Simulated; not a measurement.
# Cs2Mn2Ru2F2, PBE with spin-orbit coupling: a self-consistent calculation at fixed positions

Program: an electronic-structure code (development build), plane waves with its own PAW datasets. The cell is a known structure type with other elements put in, at an estimated volume. It was generated, and needn't be a real material.

## Input

Lengths are in Å, energies in eV and positions fractional. Keys for the starting density, mixing and convergence are left out.

```yaml
crystal:
  lattice:
    - [4.20276, 0.0, 0.0]
    - [0.0, 4.20276, 0.0]
    - [0.0, 0.0, 9.557417]
  atoms:
    - { symbol: Cs, position: [0.25, 0.25, 0.33343] }
    - { symbol: Cs, position: [0.75, 0.75, 0.66657] }
    - { symbol: Mn, position: [0.25, 0.75, 0.0] }
    - { symbol: Mn, position: [0.75, 0.25, 0.0] }
    - { symbol: Ru, position: [0.75, 0.75, 0.1444] }
    - { symbol: Ru, position: [0.25, 0.25, 0.8556] }
    - { symbol: F, position: [0.25, 0.75, 0.5] }
    - { symbol: F, position: [0.75, 0.25, 0.5] }
kpoints:
  mp_grid: { grid: [4, 4, 2], shift: [0.0, 0.0, 0.0] }
magnetization:
  noncollinear: true
  spin_orbit: true
scf:
  occupations: { method: fermi_dirac }
hamiltonian:
  pseudopotentials: { kind: paw_fr }
  xc: pbe
basis:
  ecutwfc: 420
```

## Result

- Free energy: -32520.5486 eV per cell, -4065.0686 eV per atom (its zero depends on the PAW datasets)
- Energy extrapolated to zero smearing: -32520.3208 eV per cell
- Valence electrons: 94
- k-points at the start of the run: 12
- Spin: spinor wavefunctions, with every site's spin moment under 0.01 μB

Electrons near each atom are the smooth valence density's integral over a sphere (radii in Å: Cs 1.40, Mn 1.40, Ru 1.40, F 0.96). The spheres may overlap, only waves up to 11 Å⁻¹ are summed, and the values aren't ionic charges.

| Atom | Electrons |
|---|---|
| Cs 1 | 6.73 |
| Cs 2 | 6.73 |
| Mn 3 | 14.45 |
| Mn 4 | 14.45 |
| Ru 5 | 14.98 |
| Ru 6 | 14.98 |
| F 7 | 6.69 |
| F 8 | 6.69 |

Long-wave Fourier components of the smooth valence density, as its integral over the cell times exp(-iG·r), in electrons:

| h k l | d, Å | Re | Im |
|---|---|---|---|
| 0 0 1 | 9.557 | 25.6 | 0.00 |
| 0 0 2 | 4.779 | 27.0 | 0.00 |
| 0 1 1 | 3.847 | 10.2 | 0.00 |
| 0 1 -1 | 3.847 | -10.2 | 0.00 |
| 1 0 1 | 3.847 | 10.2 | 0.00 |
| 1 0 -1 | 3.847 | -10.2 | 0.00 |
| 0 0 3 | 3.186 | -2.00 | 0.00 |
| 0 1 2 | 3.156 | 25.3 | 0.00 |
| 0 1 -2 | 3.156 | -25.3 | 0.00 |
| 1 0 2 | 3.156 | 25.3 | 0.00 |
| 1 0 -2 | 3.156 | -25.3 | 0.00 |
| 1 1 0 | 2.972 | 6.75 | 0.00 |
| 1 -1 0 | 2.972 | -6.75 | 0.00 |
| 1 1 1 | 2.838 | 0.46 | 0.00 |

A later search on this cell and these settings reached a state 152 meV per atom lower, so the state above isn't the ground state.
